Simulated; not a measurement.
# In2Ag2Se4, HSE06: a self-consistent calculation at fixed positions

Program: an electronic-structure code (development build), plane waves with its own PAW datasets. The cell is strained, with displaced atoms. It was generated, and needn't be a real material.

## Input

Lengths are in Å, energies in eV and positions fractional. Keys for the starting density, mixing and convergence are left out.

```yaml
crystal:
  lattice:
    - [-0.047256, 5.864363, 0.046086]
    - [5.89445, -0.047256, 0.099151]
    - [2.828598, 2.864397, -5.666319]
  atoms:
    - { symbol: In, position: [0.494849, 0.498401, 0.994675] }
    - { symbol: In, position: [0.279122, 0.78865, 0.473436] }
    - { symbol: Ag, position: [0.03382, 0.009693, 0.000698] }
    - { symbol: Ag, position: [0.736313, 0.247139, 0.518346] }
    - { symbol: Se, position: [0.382534, 0.371782, 0.756435] }
    - { symbol: Se, position: [0.636218, 0.128296, 0.259308] }
    - { symbol: Se, position: [0.872769, 0.879333, 0.739723] }
    - { symbol: Se, position: [0.102713, 0.618811, 0.272852] }
kpoints:
  mp_grid: { grid: [2, 2, 2], shift: [0, 0, 0] }
magnetization:
  spin_polarized: false
scf:
  occupations: { method: fermi_dirac, width: 0.0813 }
hamiltonian:
  pseudopotentials: { kind: paw }
  xc: hse06
basis:
  ecutwfc: 420
```

## Result

The hybrid ran on the mesh above. Its free energy and density were then corrected to a 4×4×3 mesh, by adding the change that a PBE run showed between the two meshes.

- Free energy: -48276.0473 eV per cell, -6034.5059 eV per atom (its zero depends on the PAW datasets)
- Valence electrons: 128
- k-points at the start of the run: 8
- Spin: not polarised

Electrons near each atom are the smooth valence density's integral over a sphere (radii in Å: In 1.40, Ag 1.40, Se 1.40). The spheres may overlap, only waves up to 11 Å⁻¹ are summed, and the values aren't ionic charges.

| Atom | Electrons |
|---|---|
| In 1 | 11.59 |
| In 2 | 11.59 |
| Ag 3 | 18.23 |
| Ag 4 | 18.39 |
| Se 5 | 15.37 |
| Se 6 | 15.31 |
| Se 7 | 15.21 |
| Se 8 | 15.23 |

Long-wave Fourier components of the smooth valence density, as the integral over the cell of the density times exp(-iG·r), in electrons:

| h k l | d, Å | Re | Im |
|---|---|---|---|
| 0 0 1 | 5.736 | -2.95 | 0.60 |
| 0 1 0 | 5.314 | 8.67 | -8.44 |
| 1 0 0 | 5.255 | 3.73 | 5.04 |
| 1 0 1 | 5.187 | 4.77 | -13.1 |
| 0 1 1 | 5.171 | 6.42 | 3.55 |
| 1 -1 0 | 4.191 | -0.06 | -4.70 |
| 1 1 1 | 4.122 | -0.37 | -2.13 |
| 1 -1 1 | 3.404 | 45.5 | 46.4 |
| 1 1 0 | 3.404 | 42.2 | 41.6 |
| 1 -1 -1 | 3.364 | 45.7 | -46.9 |
| 1 1 2 | 3.294 | 38.9 | -51.1 |
| 0 1 -1 | 3.258 | 0.45 | 3.17 |
| 1 0 -1 | 3.227 | 7.50 | -6.71 |
| 1 0 2 | 3.180 | 10.0 | -0.81 |

This state isn't known to be the ground state.
